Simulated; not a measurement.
# Rh2I6Pt, r2SCAN: a self-consistent calculation at fixed positions

Program: an electronic-structure code (development build), plane waves with its own PAW datasets. The cell is a known structure type with other elements put in, at an estimated volume. It was generated, and needn't be a real material.

## Input

Lengths are in Å, energies in eV and positions fractional. Keys for the starting density, mixing and convergence are left out.

```yaml
crystal:
  lattice:
    - [0.0, 5.239632, 5.239632]
    - [5.239632, 0.0, 5.239632]
    - [5.239632, 5.239632, 0.0]
  atoms:
    - { symbol: Rh, position: [0.25, 0.25, 0.25] }
    - { symbol: Rh, position: [0.75, 0.75, 0.75] }
    - { symbol: I, position: [0.2392, 0.2392, 0.7608] }
    - { symbol: I, position: [0.7608, 0.7608, 0.2392] }
    - { symbol: I, position: [0.7608, 0.2392, 0.2392] }
    - { symbol: I, position: [0.2392, 0.7608, 0.7608] }
    - { symbol: I, position: [0.2392, 0.7608, 0.2392] }
    - { symbol: I, position: [0.7608, 0.2392, 0.7608] }
    - { symbol: Pt, position: [0.0, 0.0, 0.0] }
kpoints:
  mp_grid: { grid: [3, 3, 3], shift: [0.0, 0.0, 0.0] }
magnetization:
  spin_polarized: false
scf:
  occupations: { method: tetrahedron }
  lower_state_search: "off"
hamiltonian:
  pseudopotentials: { kind: paw }
  xc: r2scan
basis:
  ecutwfc: 500
```

## Result

- Free energy: -70526.7434 eV per cell, -7836.3048 eV per atom (its zero depends on the PAW datasets)
- Valence electrons: 154
- k-points at the start of the run: 4
- Spin: not polarised

Electrons near each atom are the smooth valence density's integral over a sphere (radii in Å: Rh 1.40, I 1.40, Pt 1.40). The spheres may overlap, only waves up to 11 Å⁻¹ are summed, and the values aren't ionic charges.

| Atom | Electrons |
|---|---|
| Rh 1 | 15.59 |
| Rh 2 | 15.59 |
| I 3 | 15.14 |
| I 4 | 15.14 |
| I 5 | 15.14 |
| I 6 | 15.14 |
| I 7 | 15.14 |
| I 8 | 15.14 |
| Pt 9 | 17.54 |

Long-wave Fourier components of the smooth valence density, as its integral over the cell times exp(-iG·r), in electrons:

| h k l | d, Å | Re | Im |
|---|---|---|---|
| 0 0 1 | 6.050 | 21.6 | 0.00 |
| 0 1 0 | 6.050 | 21.6 | 0.00 |
| 1 0 0 | 6.050 | 21.6 | 0.00 |
| 1 1 1 | 6.050 | 21.6 | 0.00 |
| 0 1 1 | 5.240 | 14.2 | 0.00 |
| 1 0 1 | 5.240 | 14.2 | 0.00 |
| 1 1 0 | 5.240 | 14.2 | 0.00 |
| 1 2 1 | 3.705 | 14.0 | 0.00 |
| 2 1 1 | 3.705 | 14.0 | 0.00 |
| 0 1 -1 | 3.705 | 14.0 | 0.00 |
| 1 0 -1 | 3.705 | 14.0 | 0.00 |
| 1 1 2 | 3.705 | 14.0 | 0.00 |
| 1 -1 0 | 3.705 | 14.0 | 0.00 |
| 0 1 2 | 3.160 | 9.99 | 0.00 |

This state isn't known to be the ground state.
